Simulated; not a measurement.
# Th2, PBE: a self-consistent calculation at fixed positions

Program: an electronic-structure code (development build), plane waves with its own PAW datasets. The cell is a known structure type with other elements put in, then strained and with its atoms displaced. It was generated, and needn't be a real material.

## Input

Lengths are in Å, energies in eV and positions fractional. Keys for the starting density, mixing and convergence are left out.

```yaml
crystal:
  lattice:
    - [3.772368, 0.000126, 0.001183]
    - [-1.886075, 3.266967, -0.005423]
    - [0.001885, -0.00889, 6.021255]
  atoms:
    - { symbol: Th, position: [0.302436, 0.677976, 0.207215] }
    - { symbol: Th, position: [0.737636, 0.30848, 0.738153] }
kpoints:
  mp_grid: { grid: [6, 6, 3], shift: [0.0, 0.5, 0.0] }
magnetization:
  spin_polarized: false
scf:
  occupations: { method: fermi_dirac }
  lower_state_search: "off"
hamiltonian:
  pseudopotentials: { kind: paw }
  xc: pbe
basis:
  ecutwfc: 420
```

## Result

- Free energy: -26466.9982 eV per cell, -13233.4991 eV per atom (its zero depends on the PAW datasets)
- Energy extrapolated to zero smearing: -26466.9383 eV per cell
- Valence electrons: 24
- k-points at the start of the run: 54
- Spin: not polarised

Electrons near each atom are the smooth valence density's integral over a sphere (radii in Å: Th 1.40). The spheres may overlap, only waves up to 11 Å⁻¹ are summed, and the values aren't ionic charges.

| Atom | Electrons |
|---|---|
| Th 1 | 8.54 |
| Th 2 | 8.54 |

Long-wave Fourier components of the smooth valence density, as its integral over the cell times exp(-iG·r), in electrons:

| h k l | d, Å | Re | Im |
|---|---|---|---|
| 0 0 1 | 6.021 | 1.72 | 0.30 |
| 1 0 0 | 3.267 | -1.77 | 0.22 |
| 0 1 0 | 3.267 | -3.53 | -0.15 |
| 1 -1 0 | 3.267 | -7.15 | 1.22 |
| 0 0 2 | 3.011 | -6.90 | -2.47 |
| 0 1 -1 | 2.875 | -6.41 | 0.83 |
| 1 -1 1 | 2.874 | 3.29 | 0.01 |
| 1 0 -1 | 2.873 | 6.16 | -1.89 |
| 1 0 1 | 2.870 | -6.71 | -0.31 |
| 1 -1 -1 | 2.869 | -4.16 | 1.47 |
| 0 1 1 | 2.868 | 5.73 | 1.25 |
| 0 1 -2 | 2.217 | 0.76 | -0.24 |
| 1 -1 2 | 2.216 | 2.99 | 0.53 |
| 1 0 -2 | 2.215 | 1.15 | -0.58 |

This state isn't known to be the ground state.
